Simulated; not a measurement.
# Co2NbSi, a composed functional: a self-consistent calculation at fixed positions

Program: an electronic-structure code (development build), plane waves with its own PAW datasets. The cell is a known structure type with other elements put in, then strained and with its atoms displaced. It was generated, and needn't be a real material.

## Input

Lengths are in Å, energies in eV and positions fractional. Keys for the starting density, mixing and convergence are left out.

```yaml
crystal:
  lattice:
    - [0.006099, 2.923435, 2.921635]
    - [2.952389, -0.019499, 2.947233]
    - [2.978374, 2.975019, -0.045484]
  atoms:
    - { symbol: Co, position: [0.245525, 0.23011, 0.253905] }
    - { symbol: Co, position: [0.729426, 0.755131, 0.757507] }
    - { symbol: Nb, position: [0.496701, 0.51498, 0.487891] }
    - { symbol: Si, position: [0.040939, 0.017218, 0.95551] }
kpoints:
  mp_grid: { grid: [5, 5, 5], shift: [0.0, 0.0, 0.0] }
magnetization:
  spin_polarized: false
scf:
  occupations: { method: fermi_dirac, width: 0.0117 }
  lower_state_search: "off"
hamiltonian:
  pseudopotentials: { kind: paw }
  xc: { exchange: r2scan, correlation: pbesol }
basis:
  ecutwfc: 500
```

## Result

- Free energy: -15483.7908 eV per cell, -3870.9477 eV per atom (its zero depends on the PAW datasets)
- Energy extrapolated to zero smearing: -15483.7890 eV per cell
- Valence electrons: 51
- k-points at the start of the run: 63
- Spin: not polarised

Electrons near each atom are the smooth valence density's integral over a sphere (radii in Å: Co 1.39, Nb 1.40, Si 1.40). The spheres may overlap, only waves up to 11 Å⁻¹ are summed, and the values aren't ionic charges.

| Atom | Electrons |
|---|---|
| Co 1 | 17.12 |
| Co 2 | 17.13 |
| Nb 3 | 11.63 |
| Si 4 | 3.67 |

Long-wave Fourier components of the smooth valence density, as its integral over the cell times exp(-iG·r), in electrons:

| h k l | d, Å | Re | Im |
|---|---|---|---|
| 0 0 1 | 3.465 | -6.03 | -0.17 |
| 0 1 0 | 3.424 | -4.08 | 0.67 |
| 1 1 1 | 3.394 | -7.28 | -0.25 |
| 1 0 0 | 3.385 | -7.62 | -0.66 |
| 0 1 1 | 2.962 | -17.4 | -0.19 |
| 1 0 1 | 2.958 | -17.5 | -0.41 |
| 1 1 0 | 2.957 | -17.4 | -4.09 |
| 0 1 -1 | 2.117 | 24.1 | 0.94 |
| 1 1 2 | 2.104 | 24.1 | 1.40 |
| 1 0 -1 | 2.099 | 23.9 | 2.04 |
| 1 2 1 | 2.086 | 23.6 | 2.31 |
| 1 -1 0 | 2.082 | 23.6 | 1.08 |
| 2 1 1 | 2.067 | 23.4 | 3.39 |
| 1 0 2 | 1.802 | -2.54 | -0.53 |

This state isn't known to be the ground state.
